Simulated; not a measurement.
# Pt2Ce2, PBE: a self-consistent calculation at fixed positions

Program: an electronic-structure code (development build), plane waves with its own PAW datasets. The cell is strained, with displaced atoms. It was generated, and needn't be a real material.

## Input

Lengths are in Å, energies in eV and positions fractional. Keys for the starting density, mixing and convergence are left out.

```yaml
crystal:
  lattice:
    - [3.932979, -0.076263, -0.013874]
    - [2.072962, -5.28414, 0.087122]
    - [0.016132, 0.078335, -4.37906]
  atoms:
    - { symbol: Pt, position: [0.419035, 0.166288, 0.737981] }
    - { symbol: Pt, position: [0.590214, 0.833808, 0.246605] }
    - { symbol: Ce, position: [0.137427, 0.725748, 0.743358] }
    - { symbol: Ce, position: [0.858309, 0.273036, 0.248779] }
kpoints:
  mp_grid: { grid: [5, 4, 4], shift: [0.0, 0.5, 0.0] }
magnetization:
  spin_polarized: false
scf:
  occupations: { method: fermi_dirac }
  lower_state_search: "off"
hamiltonian:
  pseudopotentials: { kind: paw }
  xc: pbe
basis:
  ecutwfc: 420
```

## Result

- Free energy: -38201.3852 eV per cell, -9550.3463 eV per atom (its zero depends on the PAW datasets)
- Energy extrapolated to zero smearing: -38201.1986 eV per cell
- Valence electrons: 60
- k-points at the start of the run: 40
- Spin: not polarised

Electrons near each atom are the smooth valence density's integral over a sphere (radii in Å: Pt 1.40, Ce 1.40). The spheres may overlap, only waves up to 11 Å⁻¹ are summed, and the values aren't ionic charges.

| Atom | Electrons |
|---|---|
| Pt 1 | 17.12 |
| Pt 2 | 17.12 |
| Ce 3 | 9.43 |
| Ce 4 | 9.43 |

Long-wave Fourier components of the smooth valence density, as its integral over the cell times exp(-iG·r), in electrons:

| h k l | d, Å | Re | Im |
|---|---|---|---|
| 0 1 0 | 5.240 | 12.7 | -0.01 |
| 0 0 1 | 4.377 | -1.00 | -0.04 |
| 1 1 0 | 3.729 | -14.2 | 0.81 |
| 1 0 0 | 3.633 | -14.0 | 0.74 |
| 0 1 -1 | 3.421 | -10.3 | 0.81 |
| 0 1 1 | 3.301 | 9.64 | 0.67 |
| 1 1 -1 | 2.846 | 16.6 | -0.87 |
| 1 1 1 | 2.832 | -15.7 | -0.44 |
| 1 0 1 | 2.824 | 17.1 | 0.45 |
| 1 0 -1 | 2.768 | -15.9 | 0.83 |
| 1 2 0 | 2.664 | -6.34 | -0.12 |
| 0 2 0 | 2.620 | -16.2 | -0.05 |
| 1 -1 0 | 2.561 | -5.39 | -0.06 |
| 1 2 -1 | 2.298 | 18.5 | -1.24 |

This state isn't known to be the ground state.
